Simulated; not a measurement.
# ZrOs, a composed functional: a self-consistent calculation at fixed positions

Program: an electronic-structure code (development build), plane waves with its own PAW datasets. The cell is strained, with displaced atoms. It was generated, and needn't be a real material.

## Input

Lengths are in Å, energies in eV and positions fractional. Keys for the starting density, mixing and convergence are left out.

```yaml
crystal:
  lattice:
    - [3.177114, 0.033681, -0.011178]
    - [0.033681, 3.261758, -0.002755]
    - [-0.011178, -0.002755, 3.213524]
  atoms:
    - { symbol: Zr, position: [0.498087, 0.489678, 0.385564] }
    - { symbol: Os, position: [0.007529, 0.943783, 0.976527], spin: 2.0 }
kpoints:
  mp_grid: { grid: [3, 3, 3], shift: [0, 0, 0] }
magnetization:
  spin_polarized: true
scf:
  occupations: { method: gaussian, width: 0.0162 }
hamiltonian:
  pseudopotentials: { kind: paw }
  xc:
    exchange: pbe
    correlation: pbe
    exx: { coeff: 0.42, omega: 0.164 }
basis:
  ecutwfc: 420
```

## Result

The hybrid ran on the mesh above. Its free energy and density were then corrected to a 6×6×6 mesh, by adding the change that a PBE run showed between the two meshes.

- Free energy: -15575.6244 eV per cell, -7787.8122 eV per atom (its zero depends on the PAW datasets)
- Valence electrons: 28
- k-points at the start of the run: 14
- Spin: collinear, with every site's spin moment under 0.01 μB

Electrons near each atom are the smooth valence density's integral over a sphere (radii in Å: Zr 1.40, Os 1.40). The spheres may overlap, only waves up to 11 Å⁻¹ are summed, and the values aren't ionic charges.

| Atom | Electrons |
|---|---|
| Zr 1 | 10.39 |
| Os 2 | 15.12 |

Long-wave Fourier components of the smooth valence density, as its integral over the cell times exp(-iG·r), in electrons:

| h k l | d, Å | Re | Im |
|---|---|---|---|
| 0 1 0 | 3.261 | 2.83 | 3.05 |
| 0 0 1 | 3.213 | 4.88 | -2.85 |
| 1 0 0 | 3.176 | 3.36 | -0.55 |
| 1 1 0 | 2.300 | 10.1 | 2.24 |
| 0 1 -1 | 2.291 | 9.40 | -1.09 |
| 0 1 1 | 2.287 | 8.42 | 5.88 |
| 1 0 -1 | 2.267 | 9.17 | -3.76 |
| 1 -1 0 | 2.252 | 9.55 | -2.63 |
| 1 0 1 | 2.251 | 9.07 | 3.19 |
| 1 1 -1 | 1.876 | 2.13 | 2.32 |
| 1 1 1 | 1.865 | 2.01 | -0.03 |
| 1 -1 -1 | 1.848 | 1.73 | -0.37 |
| 1 -1 1 | 1.841 | 1.99 | -2.64 |
| 0 2 0 | 1.631 | 4.23 | 2.27 |

This state isn't known to be the ground state.
